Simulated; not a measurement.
# Sb2LuBrO4, a composed functional: a self-consistent calculation at fixed positions

Program: an electronic-structure code (development build), plane waves with its own PAW datasets. The cell is a known structure type with other elements put in, then strained and with its atoms displaced. It was generated, and needn't be a real material.

## Input

Lengths are in Å, energies in eV and positions fractional. Keys for the starting density, mixing and convergence are left out.

```yaml
crystal:
  lattice:
    - [3.917505, -0.057559, -0.153731]
    - [-0.057559, 3.760441, -0.059591]
    - [-0.360403, -0.139704, 9.052747]
  atoms:
    - { symbol: Sb, position: [0.516019, 0.511111, 0.72866] }
    - { symbol: Sb, position: [0.504761, 0.480746, 0.271155] }
    - { symbol: Lu, position: [0.990175, 0.978616, 0.997833] }
    - { symbol: Br, position: [0.011284, 0.005329, 0.505278] }
    - { symbol: O, position: [0.50746, 0.008308, 0.84746] }
    - { symbol: O, position: [0.00581, 0.486529, 0.838777] }
    - { symbol: O, position: [0.505655, 0.007759, 0.162386] }
    - { symbol: O, position: [0.001674, 0.494636, 0.158761] }
kpoints:
  mp_grid: { grid: [5, 5, 2], shift: [0.0, 0.5, 0.5] }
magnetization:
  spin_polarized: false
scf:
  occupations: { method: fermi_dirac }
  lower_state_search: "off"
hamiltonian:
  pseudopotentials: { kind: paw }
  xc: { exchange: r2scan, correlation: pbe }
basis:
  ecutwfc: 500
```

## Result

- Free energy: -32812.0461 eV per cell, -4101.5058 eV per atom (its zero depends on the PAW datasets)
- Energy extrapolated to zero smearing: -32812.0460 eV per cell
- Valence electrons: 86
- k-points at the start of the run: 25
- Spin: not polarised

Electrons near each atom are the smooth valence density's integral over a sphere (radii in Å: Sb 1.40, Lu 1.40, Br 1.40, O 0.95). The spheres may overlap, only waves up to 11 Å⁻¹ are summed, and the values aren't ionic charges.

| Atom | Electrons |
|---|---|
| Sb 1 | 12.93 |
| Sb 2 | 13.00 |
| Lu 3 | 22.82 |
| Br 4 | 6.11 |
| O 5 | 5.76 |
| O 6 | 5.75 |
| O 7 | 5.78 |
| O 8 | 5.74 |

Long-wave Fourier components of the smooth valence density, as its integral over the cell times exp(-iG·r), in electrons:

| h k l | d, Å | Re | Im |
|---|---|---|---|
| 0 0 1 | 9.028 | 26.1 | 0.37 |
| 0 0 2 | 4.514 | -5.17 | 0.41 |
| 1 0 0 | 3.907 | 2.94 | 2.44 |
| 0 1 0 | 3.758 | 2.78 | 0.82 |
| 1 0 -1 | 3.694 | 18.4 | 0.72 |
| 0 1 -1 | 3.511 | 19.3 | 1.95 |
| 1 0 1 | 3.486 | 16.9 | 1.97 |
| 0 1 1 | 3.429 | 16.0 | 2.18 |
| 1 0 -2 | 3.078 | 37.1 | -0.29 |
| 0 0 3 | 3.009 | 3.30 | 1.63 |
| 0 1 -2 | 2.936 | 35.8 | 2.41 |
| 1 0 2 | 2.844 | 35.1 | -0.25 |
| 0 1 2 | 2.842 | 35.9 | 3.49 |
| 1 -1 0 | 2.752 | 17.8 | -2.11 |

This state isn't known to be the ground state.
